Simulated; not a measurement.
# RuO3La, LDA +U with spin-orbit coupling: a self-consistent calculation at fixed positions

Program: an electronic-structure code (development build), plane waves with its own PAW datasets. The cell is a known structure type with other elements put in, at an estimated volume. It was generated, and needn't be a real material.

## Input

Lengths are in Å, energies in eV and positions fractional. Keys for the starting density, mixing and convergence are left out.

```yaml
crystal:
  lattice:
    - [4.0546942, 0.0, 0.0]
    - [0.0, 4.0546942, 0.0]
    - [0.0, 0.0, 4.0546942]
  atoms:
    - { symbol: Ru, position: [0.0, 0.0, 0.0] }
    - { symbol: O, position: [0.5, 0.0, 0.0] }
    - { symbol: O, position: [0.0, 0.5, 0.0] }
    - { symbol: O, position: [0.0, 0.0, 0.5] }
    - { symbol: La, position: [0.5, 0.5, 0.5] }
kpoints:
  mp_grid: { grid: [5, 5, 5], shift: [0.5, 0.5, 0.5] }
magnetization:
  noncollinear: true
  spin_orbit: true
scf:
  occupations: { method: fermi_dirac }
hamiltonian:
  pseudopotentials: { kind: paw_fr }
  xc: lda
  hubbard:
    projectors: all-electron-ortho-atomic
    sites: [{ species: Ru, l: d, u_eff: 2.53 }]
basis:
  ecutwfc: 420
```

## Result

- Free energy: -13507.2122 eV per cell, -2701.4424 eV per atom (its zero depends on the PAW datasets)
- Energy extrapolated to zero smearing: -13507.1614 eV per cell
- Valence electrons: 45
- k-points at the start of the run: 10
- Spin: spinor wavefunctions, with every site's spin moment under 0.01 μB

Electrons near each atom are the smooth valence density's integral over a sphere (radii in Å: Ru 1.40, O 0.95, La 1.40). The spheres may overlap, only waves up to 11 Å⁻¹ are summed, and the values aren't ionic charges.

| Atom | Electrons |
|---|---|
| Ru 1 | 15.63 |
| O 2 | 5.64 |
| O 3 | 5.64 |
| O 4 | 5.64 |
| La 5 | 8.01 |

Eigenvalues of the Hubbard occupation matrices (spin and orbital together):

- Ru 1 4d: 0.34 0.34 0.34 0.34 0.77 0.77 0.92 0.92 0.92 0.92

Long-wave Fourier components of the smooth valence density, as its integral over the cell times exp(-iG·r), in electrons:

| h k l | d, Å | Re | Im |
|---|---|---|---|
| 0 0 1 | 4.055 | 11.0 | 0.00 |
| 0 1 0 | 4.055 | 11.0 | 0.00 |
| 1 0 0 | 4.055 | 11.0 | 0.00 |
| 0 1 1 | 2.867 | 8.48 | 0.00 |
| 0 1 -1 | 2.867 | 8.48 | 0.00 |
| 1 0 1 | 2.867 | 8.48 | 0.00 |
| 1 0 -1 | 2.867 | 8.48 | 0.00 |
| 1 1 0 | 2.867 | 8.48 | 0.00 |
| 1 -1 0 | 2.867 | 8.48 | 0.00 |
| 1 1 1 | 2.341 | -5.92 | 0.00 |
| 1 1 -1 | 2.341 | -5.92 | 0.00 |
| 1 -1 1 | 2.341 | -5.92 | 0.00 |
| 1 -1 -1 | 2.341 | -5.92 | 0.00 |
| 0 0 2 | 2.027 | 16.4 | 0.00 |

A later search on this cell and these settings reached a state 4.6 meV per atom lower, so the state above isn't the ground state.
